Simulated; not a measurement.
# Cu2Te4Ga2, PBE: a self-consistent calculation at fixed positions

Program: an electronic-structure code (development build), plane waves with its own PAW datasets. The cell is strained, with displaced atoms. It was generated, and needn't be a real material.

## Input

Lengths are in Å, energies in eV and positions fractional. Keys for the starting density, mixing and convergence are left out.

```yaml
crystal:
  lattice:
    - [0.05547, 5.983545, -0.103883]
    - [5.855474, 0.05547, 0.028042]
    - [2.927613, 3.122715, -6.051155]
  atoms:
    - { symbol: Cu, position: [0.979455, 0.999622, 0.013142] }
    - { symbol: Cu, position: [0.733807, 0.229319, 0.50881] }
    - { symbol: Te, position: [0.336733, 0.385505, 0.760194] }
    - { symbol: Te, position: [0.643756, 0.149322, 0.213007] }
    - { symbol: Te, position: [0.869834, 0.867771, 0.766111] }
    - { symbol: Te, position: [0.129885, 0.671049, 0.238484] }
    - { symbol: Ga, position: [0.493485, 0.498291, 0.018842] }
    - { symbol: Ga, position: [0.233462, 0.760516, 0.501576] }
kpoints:
  mp_grid: { grid: [4, 4, 3], shift: [0.5, 0.0, 0.0] }
magnetization:
  spin_polarized: false
scf:
  occupations: { method: fermi_dirac }
  lower_state_search: "off"
hamiltonian:
  pseudopotentials: { kind: paw }
  xc: pbe
basis:
  ecutwfc: 420
```

## Result

- Free energy: -48737.1237 eV per cell, -6092.1405 eV per atom (its zero depends on the PAW datasets)
- Energy extrapolated to zero smearing: -48737.1231 eV per cell
- Valence electrons: 128
- k-points at the start of the run: 24
- Spin: not polarised

Electrons near each atom are the smooth valence density's integral over a sphere (radii in Å: Cu 1.40, Te 1.40, Ga 1.40). The spheres may overlap, only waves up to 11 Å⁻¹ are summed, and the values aren't ionic charges.

| Atom | Electrons |
|---|---|
| Cu 1 | 18.92 |
| Cu 2 | 18.37 |
| Te 3 | 14.23 |
| Te 4 | 14.34 |
| Te 5 | 14.33 |
| Te 6 | 14.27 |
| Ga 7 | 12.25 |
| Ga 8 | 12.23 |

Long-wave Fourier components of the smooth valence density, as the integral over the cell of the density times exp(-iG·r), in electrons:

| h k l | d, Å | Re | Im |
|---|---|---|---|
| 0 0 1 | 6.010 | 6.26 | -1.39 |
| 1 0 1 | 5.430 | 7.24 | -1.38 |
| 0 1 0 | 5.284 | 9.49 | -4.01 |
| 1 0 0 | 5.282 | 8.33 | 6.87 |
| 0 1 1 | 5.243 | 5.71 | 2.31 |
| 1 1 1 | 4.224 | -0.12 | -7.47 |
| 1 -1 0 | 4.144 | -0.17 | 1.06 |
| 1 1 2 | 3.484 | 49.6 | -42.1 |
| 1 -1 1 | 3.462 | 42.6 | 40.9 |
| 1 1 0 | 3.428 | 53.0 | 47.1 |
| 1 0 2 | 3.383 | 6.15 | 11.3 |
| 1 -1 -1 | 3.363 | 53.7 | -33.3 |
| 0 1 -1 | 3.322 | 3.51 | 6.46 |
| 0 1 2 | 3.291 | 4.11 | -9.90 |

This state isn't known to be the ground state.
